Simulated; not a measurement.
# Fe4Pr2Ge3, PBE: a self-consistent calculation at fixed positions

Program: an electronic-structure code (development build), plane waves with its own PAW datasets. The cell is a crystal's, with a point defect. It was generated, and needn't be a real material.

## Input

Lengths are in Å, energies in eV and positions fractional. Keys for the starting density, mixing and convergence are left out.

```yaml
crystal:
  lattice:
    - [-2.043693, 2.126756, 5.361692]
    - [4.138956, -0.081291, 0.051115]
    - [-0.162581, 8.32804, 0.006311]
  atoms:
    - { symbol: Fe, position: [0.494257, 0.24743, 0.634582] }
    - { symbol: Fe, position: [0.506554, 0.244669, 0.133093] }
    - { symbol: Fe, position: [0.499511, 0.733284, 0.884268] }
    - { symbol: Fe, position: [0.497696, 0.774276, 0.366501] }
    - { symbol: Pr, position: [0.016238, 0.016095, 0.006513] }
    - { symbol: Pr, position: [0.988539, 0.98711, 0.495653] }
    - { symbol: Ge, position: [0.750818, 0.388048, 0.316831] }
    - { symbol: Ge, position: [0.736168, 0.375253, 0.816222] }
    - { symbol: Ge, position: [0.243206, 0.608112, 0.691961] }
kpoints:
  mp_grid: { grid: [4, 5, 3], shift: [0.0, 0.0, 0.0] }
magnetization:
  spin_polarized: false
scf:
  occupations: { method: fermi_dirac }
  lower_state_search: "off"
hamiltonian:
  pseudopotentials: { kind: paw }
  xc: pbe
basis:
  ecutwfc: 420
```

## Result

- Free energy: -44674.3219 eV per cell, -4963.8135 eV per atom (its zero depends on the PAW datasets)
- Energy extrapolated to zero smearing: -44673.6745 eV per cell
- Valence electrons: 132
- k-points at the start of the run: 31
- Spin: not polarised

Electrons near each atom are the smooth valence density's integral over a sphere (radii in Å: Fe 1.40, Pr 1.40, Ge 1.40). The spheres may overlap, only waves up to 11 Å⁻¹ are summed, and the values aren't ionic charges.

| Atom | Electrons |
|---|---|
| Fe 1 | 15.65 |
| Fe 2 | 15.37 |
| Fe 3 | 15.52 |
| Fe 4 | 15.45 |
| Pr 5 | 10.32 |
| Pr 6 | 10.32 |
| Ge 7 | 13.13 |
| Ge 8 | 13.18 |
| Ge 9 | 13.10 |

Long-wave Fourier components of the smooth valence density, as its integral over the cell times exp(-iG·r), in electrons:

| h k l | d, Å | Re | Im |
|---|---|---|---|
| 0 0 1 | 7.758 | -3.43 | 10.4 |
| 1 0 1 | 5.442 | 10.3 | 3.28 |
| 1 0 0 | 5.384 | -38.5 | 11.8 |
| 0 1 0 | 3.893 | -8.48 | -8.30 |
| 1 0 2 | 3.885 | -5.42 | -7.87 |
| 0 0 2 | 3.879 | -10.7 | 8.75 |
| 1 -1 0 | 3.829 | -8.03 | -8.72 |
| 1 0 -1 | 3.822 | -12.6 | 3.37 |
| 1 -1 1 | 3.693 | -2.22 | -5.39 |
| 0 1 1 | 3.610 | -3.54 | -13.0 |
| 0 1 -1 | 3.363 | 5.47 | 6.98 |
| 1 -1 -1 | 3.222 | 9.86 | 1.63 |
| 1 -1 2 | 2.993 | -4.69 | 1.82 |
| 2 0 1 | 2.888 | 5.57 | -13.4 |

This state isn't known to be the ground state.
